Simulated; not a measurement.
# Y, a composed functional: a self-consistent calculation at fixed positions

Program: an electronic-structure code (development build), plane waves with its own PAW datasets. The system is an isolated atom, molecule or cluster in a periodic box.

## Input

Lengths are in Å, energies in eV and positions fractional. Keys for the starting density, mixing and convergence are left out.

```yaml
crystal:
  lattice:
    - [11.775978, 0.0, 0.0]
    - [0.0, 8.457978, 0.0]
    - [0.0, 0.0, 9.29501]
  atoms:
    - { symbol: "Y", position: [0.448879, 0.675859, 0.04029] }
kpoints:
  mp_grid: { grid: [1, 1, 1], shift: [0.0, 0.0, 0.0] }
magnetization:
  spin_polarized: false
scf:
  occupations: { method: fermi_dirac, width: 0.0736 }
  lower_state_search: "off"
hamiltonian:
  pseudopotentials: { kind: paw }
  xc: { exchange: { pbe: 0.27, b88: 0.73 }, correlation: lyp }
basis:
  ecutwfc: 420
```

## Result

- Free energy: -3854.1840 eV per cell, -3854.1840 eV per atom (its zero depends on the PAW datasets)
- Energy extrapolated to zero smearing: -3854.0697 eV per cell
- Valence electrons: 11
- k-points at the start of the run: 1
- Spin: not polarised

Electrons near each atom are the smooth valence density's integral over a sphere (radii in Å: Y 1.40). The spheres may overlap, only waves up to 11 Å⁻¹ are summed, and the values aren't ionic charges.

| Atom | Electrons |
|---|---|
| Y 1 | 8.68 |

Long-wave Fourier components of the smooth valence density, as its integral over the cell times exp(-iG·r), in electrons:

| h k l | d, Å | Re | Im |
|---|---|---|---|
| 1 0 0 | 11.776 | -9.70 | -3.23 |
| 0 0 1 | 9.295 | 9.48 | -2.45 |
| 0 1 0 | 8.458 | -4.30 | 8.55 |
| 1 0 1 | 7.296 | -9.18 | -0.63 |
| 1 0 -1 | 7.296 | -7.72 | -5.00 |
| 1 1 0 | 6.870 | 6.37 | -6.35 |
| 1 -1 0 | 6.870 | 1.30 | 8.90 |
| 0 1 1 | 6.256 | -1.83 | 8.48 |
| 0 1 -1 | 6.256 | -5.71 | 6.53 |
| 2 0 0 | 5.888 | 6.81 | 5.09 |
| 1 1 1 | 5.525 | 4.18 | -7.07 |
| 1 1 -1 | 5.525 | 7.08 | -4.16 |
| 1 -1 1 | 5.525 | 3.18 | 7.57 |
| 1 -1 -1 | 5.525 | -0.89 | 8.16 |

This state isn't known to be the ground state.
